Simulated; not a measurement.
# Hg4Br4Ag4S4, r2SCAN: a self-consistent calculation at fixed positions

Program: an electronic-structure code (development build), plane waves with its own PAW datasets. The cell is strained, with displaced atoms. It was generated, and needn't be a real material.

## Input

Lengths are in Å, energies in eV and positions fractional. Keys for the starting density, mixing and convergence are left out.

```yaml
crystal:
  lattice:
    - [9.710015, -0.007461, -0.240768]
    - [-0.003604, 4.718695, 0.081357]
    - [-0.235228, 0.164529, 8.993098]
  atoms:
    - { symbol: Hg, position: [0.251812, 0.505768, 0.767837] }
    - { symbol: Hg, position: [0.753204, 0.497018, 0.230601] }
    - { symbol: Br, position: [0.250887, 0.000177, 0.987437] }
    - { symbol: Br, position: [0.756189, 0.992516, 0.020946] }
    - { symbol: Br, position: [0.249205, 0.997122, 0.48346] }
    - { symbol: Br, position: [0.75001, 0.999565, 0.51892] }
    - { symbol: Ag, position: [0.075615, 0.002076, 0.21129] }
    - { symbol: Ag, position: [0.421988, 0.99533, 0.203536] }
    - { symbol: Ag, position: [0.5757, 0.999213, 0.790568] }
    - { symbol: Ag, position: [0.917843, 0.006801, 0.793273] }
    - { symbol: S, position: [0.002776, 0.510294, 0.749891] }
    - { symbol: S, position: [0.496603, 0.496941, 0.750517] }
    - { symbol: S, position: [0.501687, 0.488955, 0.250639] }
    - { symbol: S, position: [0.991937, 0.507332, 0.247398] }
    - { symbol: Hg, position: [0.998339, 0.499893, 0.500054] }
    - { symbol: Hg, position: [0.501254, 0.510463, 0.50261] }
kpoints:
  mp_grid: { grid: [2, 4, 2], shift: [0.5, 0.5, 0.5] }
magnetization:
  spin_polarized: false
scf:
  occupations: { method: gaussian, width: 0.081 }
  lower_state_search: "off"
hamiltonian:
  pseudopotentials: { kind: paw }
  xc: r2scan
basis:
  ecutwfc: 500
```

## Result

- Free energy: -100527.2264 eV per cell, -6282.9517 eV per atom (its zero depends on the PAW datasets)
- Energy extrapolated to zero smearing: -100527.2264 eV per cell
- Valence electrons: 208
- k-points at the start of the run: 8
- Spin: not polarised

Electrons near each atom are the smooth valence density's integral over a sphere (radii in Å: Hg 1.40, Br 1.40, Ag 1.40, S 1.32). The spheres may overlap, only waves up to 11 Å⁻¹ are summed, and the values aren't ionic charges.

| Atom | Electrons |
|---|---|
| Hg 1 | 18.59 |
| Hg 2 | 18.63 |
| Br 3 | 6.16 |
| Br 4 | 6.14 |
| Br 5 | 6.07 |
| Br 6 | 6.08 |
| Ag 7 | 18.00 |
| Ag 8 | 18.06 |
| Ag 9 | 18.02 |
| Ag 10 | 18.00 |
| S 11 | 5.51 |
| S 12 | 5.56 |
| S 13 | 5.49 |
| S 14 | 5.57 |
| Hg 15 | 18.80 |
| Hg 16 | 18.80 |

Long-wave Fourier components of the smooth valence density, as its integral over the cell times exp(-iG·r), in electrons:

| h k l | d, Å | Re | Im |
|---|---|---|---|
| 1 0 0 | 9.700 | 0.18 | 0.88 |
| 0 0 1 | 8.980 | -14.2 | 0.14 |
| 1 0 -1 | 6.764 | -4.89 | 1.43 |
| 1 0 1 | 6.429 | 4.28 | -1.68 |
| 2 0 0 | 4.850 | 33.0 | 2.88 |
| 0 1 0 | 4.716 | 1.50 | 1.41 |
| 0 0 2 | 4.490 | -50.8 | -1.75 |
| 2 0 -1 | 4.361 | -25.9 | 1.78 |
| 1 -1 0 | 4.242 | -1.28 | 1.41 |
| 1 1 0 | 4.241 | 0.92 | -1.48 |
| 0 1 1 | 4.238 | 42.8 | -1.33 |
| 2 0 1 | 4.180 | -25.2 | 1.30 |
| 1 0 -2 | 4.156 | 3.27 | -1.71 |
| 0 1 -1 | 4.116 | 42.9 | -0.53 |

This state isn't known to be the ground state.
